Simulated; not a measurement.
# Se3, r2SCAN: a self-consistent calculation at fixed positions

Program: an electronic-structure code (development build), plane waves with its own PAW datasets. The cell is strained, with displaced atoms. It was generated, and needn't be a real material.

## Input

Lengths are in Å, energies in eV and positions fractional. Keys for the starting density, mixing and convergence are left out.

```yaml
crystal:
  lattice:
    - [2.129752, 3.629089, 0.052886]
    - [-2.191911, 3.664976, 0.133142]
    - [-0.092512, 0.123806, 4.995148]
  atoms:
    - { symbol: Se, position: [0.982318, 0.223928, 0.707275] }
    - { symbol: Se, position: [0.809047, 0.975434, 0.987377] }
    - { symbol: Se, position: [0.258368, 0.785006, 0.326438] }
kpoints:
  mp_grid: { grid: [5, 5, 4], shift: [0.5, 0.5, 0.0] }
magnetization:
  spin_polarized: false
scf:
  occupations: { method: fermi_dirac }
  lower_state_search: "off"
hamiltonian:
  pseudopotentials: { kind: paw }
  xc: r2scan
basis:
  ecutwfc: 500
```

## Result

- Free energy: -16433.2962 eV per cell, -5477.7654 eV per atom (its zero depends on the PAW datasets)
- Energy extrapolated to zero smearing: -16433.2923 eV per cell
- Valence electrons: 48
- k-points at the start of the run: 51
- Spin: not polarised

Electrons near each atom are the smooth valence density's integral over a sphere (radii in Å: Se 1.40). The spheres may overlap, only waves up to 11 Å⁻¹ are summed, and the values aren't ionic charges.

| Atom | Electrons |
|---|---|
| Se 1 | 15.29 |
| Se 2 | 15.38 |
| Se 3 | 14.94 |

Long-wave Fourier components of the smooth valence density, as its integral over the cell times exp(-iG·r), in electrons:

| h k l | d, Å | Re | Im |
|---|---|---|---|
| 0 0 1 | 4.988 | 3.60 | 2.08 |
| 0 1 0 | 3.741 | 16.7 | 1.71 |
| 1 0 0 | 3.691 | 15.8 | 0.45 |
| 1 1 0 | 3.643 | 17.5 | -3.05 |
| 0 1 1 | 3.078 | 29.2 | 0.02 |
| 1 1 1 | 3.014 | 3.30 | 8.39 |
| 1 0 -1 | 2.975 | 12.8 | 3.45 |
| 1 0 1 | 2.958 | -10.2 | 25.7 |
| 0 1 -1 | 2.914 | -10.1 | -0.83 |
| 1 1 -1 | 2.875 | -9.67 | 20.2 |
| 0 0 2 | 2.494 | -4.24 | 4.45 |
| 1 -1 0 | 2.159 | -3.69 | 14.1 |
| 0 1 2 | 2.132 | -5.23 | 5.78 |
| 1 2 0 | 2.131 | -3.13 | 11.8 |

This state isn't known to be the ground state.
